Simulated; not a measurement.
# Cd2N3Br4, RPBE: a self-consistent calculation at fixed positions

Program: an electronic-structure code (development build), plane waves with its own PAW datasets. The cell is a crystal's, with a point defect. It was generated, and needn't be a real material.

## Input

Lengths are in Å, energies in eV and positions fractional. Keys for the starting density, mixing and convergence are left out.

```yaml
crystal:
  lattice:
    - [-8.338529, -0.019115, 0.004042]
    - [-0.011985, -4.283796, 4.29943]
    - [0.007801, 4.331579, 4.347214]
  atoms:
    - { symbol: Cd, position: [0.003002, 0.011993, 0.012057] }
    - { symbol: Cd, position: [0.491695, 0.996255, 0.993549] }
    - { symbol: "N", position: [0.006866, 0.748979, 0.24361] }
    - { symbol: "N", position: [0.506878, 0.755532, 0.25769] }
    - { symbol: "N", position: [0.531004, 0.226561, 0.735861] }
    - { symbol: Br, position: [0.24297, 0.215347, 0.214719] }
    - { symbol: Br, position: [0.755404, 0.189503, 0.181735] }
    - { symbol: Br, position: [0.229393, 0.786203, 0.782715] }
    - { symbol: Br, position: [0.738178, 0.820328, 0.758274] }
kpoints:
  mp_grid: { grid: [2, 3, 3], shift: [0.5, 0.5, 0.0] }
magnetization:
  spin_polarized: false
scf:
  occupations: { method: fermi_dirac }
  lower_state_search: "off"
hamiltonian:
  pseudopotentials: { kind: paw }
  xc: rpbe
basis:
  ecutwfc: 420
```

## Result

- Free energy: -28824.6390 eV per cell, -3202.7377 eV per atom (its zero depends on the PAW datasets)
- Energy extrapolated to zero smearing: -28824.2310 eV per cell
- Valence electrons: 83
- k-points at the start of the run: 9
- Spin: not polarised

Electrons near each atom are the smooth valence density's integral over a sphere (radii in Å: Cd 1.40, N 1.02, Br 1.40). The spheres may overlap, only waves up to 11 Å⁻¹ are summed, and the values aren't ionic charges.

| Atom | Electrons |
|---|---|
| Cd 1 | 18.74 |
| Cd 2 | 18.78 |
| N 3 | 4.19 |
| N 4 | 4.17 |
| N 5 | 4.19 |
| Br 6 | 5.98 |
| Br 7 | 6.01 |
| Br 8 | 5.95 |
| Br 9 | 5.91 |

Long-wave Fourier components of the smooth valence density, as its integral over the cell times exp(-iG·r), in electrons:

| h k l | d, Å | Re | Im |
|---|---|---|---|
| 1 0 0 | 8.338 | -3.83 | -0.41 |
| 0 0 1 | 6.137 | 40.0 | -4.70 |
| 0 1 0 | 6.069 | 43.1 | 3.54 |
| 1 0 -1 | 4.949 | 2.26 | 5.23 |
| 1 0 1 | 4.936 | -0.27 | -7.36 |
| 1 1 0 | 4.916 | 0.22 | 3.14 |
| 1 -1 0 | 4.898 | -1.61 | -1.75 |
| 0 1 1 | 4.323 | 28.7 | -1.74 |
| 0 1 -1 | 4.308 | 37.8 | -2.47 |
| 2 0 0 | 4.169 | 25.6 | -3.08 |
| 1 1 1 | 3.840 | -3.42 | -3.09 |
| 1 -1 -1 | 3.836 | -5.08 | 4.44 |
| 1 1 -1 | 3.834 | 6.01 | -1.35 |
| 1 -1 1 | 3.820 | 2.74 | -2.88 |

This state isn't known to be the ground state.
